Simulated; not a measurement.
# Co2CrGaAsAl, a composed functional: a self-consistent calculation at fixed positions

Program: an electronic-structure code (development build), plane waves with its own PAW datasets. The cell is a stack of two films. It was generated, and needn't be a real material.

## Input

Lengths are in Å, energies in eV and positions fractional. Keys for the starting density, mixing and convergence are left out.

```yaml
crystal:
  lattice:
    - [4.0891, -0.002899, -0.001346]
    - [2.04706, -3.544146, 0.000514]
    - [-0.002572, -0.002618, 7.842905]
  atoms:
    - { symbol: Co, position: [0.795568, 0.501954, 0.38087], spin: 3.0 }
    - { symbol: Co, position: [0.089595, 0.874863, 0.189076], spin: 3.0 }
    - { symbol: Cr, position: [0.354204, 0.239697, 0.295439], spin: 3.0 }
    - { symbol: Ga, position: [0.772915, 0.541871, 0.062324], spin: 0.0 }
    - { symbol: As, position: [0.4749, 0.185521, 0.781127], spin: 0.0 }
    - { symbol: Al, position: [0.054344, 0.993639, 0.706963], spin: 0.0 }
kpoints:
  mp_grid: { grid: [5, 5, 3], shift: [0.5, 0.0, 0.5] }
magnetization:
  spin_polarized: true
scf:
  occupations: { method: gaussian, width: 0.1242 }
hamiltonian:
  pseudopotentials: { kind: paw }
  xc: { exchange: r2scan, correlation: pbe }
basis:
  ecutwfc: 500
```

## Result

- Free energy: -22833.7055 eV per cell, -3805.6176 eV per atom (its zero depends on the PAW datasets)
- Energy extrapolated to zero smearing: -22833.6964 eV per cell
- Valence electrons: 79
- k-points at the start of the run: 38
- Spin: collinear
- Total spin moment of the cell: about 0.0 μB

Electrons near each atom are the smooth valence density's integral over a sphere (radii in Å: Co 1.39, Cr 1.40, Ga 1.40, As 1.40, Al 1.40). The spheres may overlap, only waves up to 11 Å⁻¹ are summed, and the values aren't ionic charges. The spin moments are the program's own, from other spheres that don't overlap.

| Atom | Electrons | Spin moment, μB |
|---|---|---|
| Co 1 | 16.60 | 1.66 |
| Co 2 | 16.61 | 1.67 |
| Cr 3 | 13.53 | -2.68 |
| Ga 4 | 12.02 | -0.02 |
| As 5 | 14.29 | 0.01 |
| Al 6 | 2.19 | 0.00 |

Long-wave Fourier components of the smooth valence density, as its integral over the cell times exp(-iG·r), in electrons:

| h k l | d, Å | Re | Im |
|---|---|---|---|
| 0 0 1 | 7.843 | 3.88 | -27.2 |
| 0 0 2 | 3.921 | -22.7 | 6.77 |
| 1 1 0 | 3.544 | -8.43 | -4.00 |
| 0 1 0 | 3.543 | -7.58 | -8.24 |
| 1 0 0 | 3.539 | 0.22 | 5.25 |
| 1 1 -1 | 3.230 | 17.7 | 7.38 |
| 0 1 1 | 3.229 | 14.7 | 14.4 |
| 1 1 1 | 3.229 | -7.45 | -2.53 |
| 0 1 -1 | 3.228 | -4.78 | -1.43 |
| 1 0 -1 | 3.227 | 2.16 | 16.2 |
| 1 0 1 | 3.225 | 2.06 | -18.6 |
| 0 1 2 | 2.630 | -1.56 | 0.50 |
| 1 1 -2 | 2.630 | -2.34 | -4.50 |
| 1 1 2 | 2.629 | 1.47 | -33.8 |

This state isn't known to be the ground state.
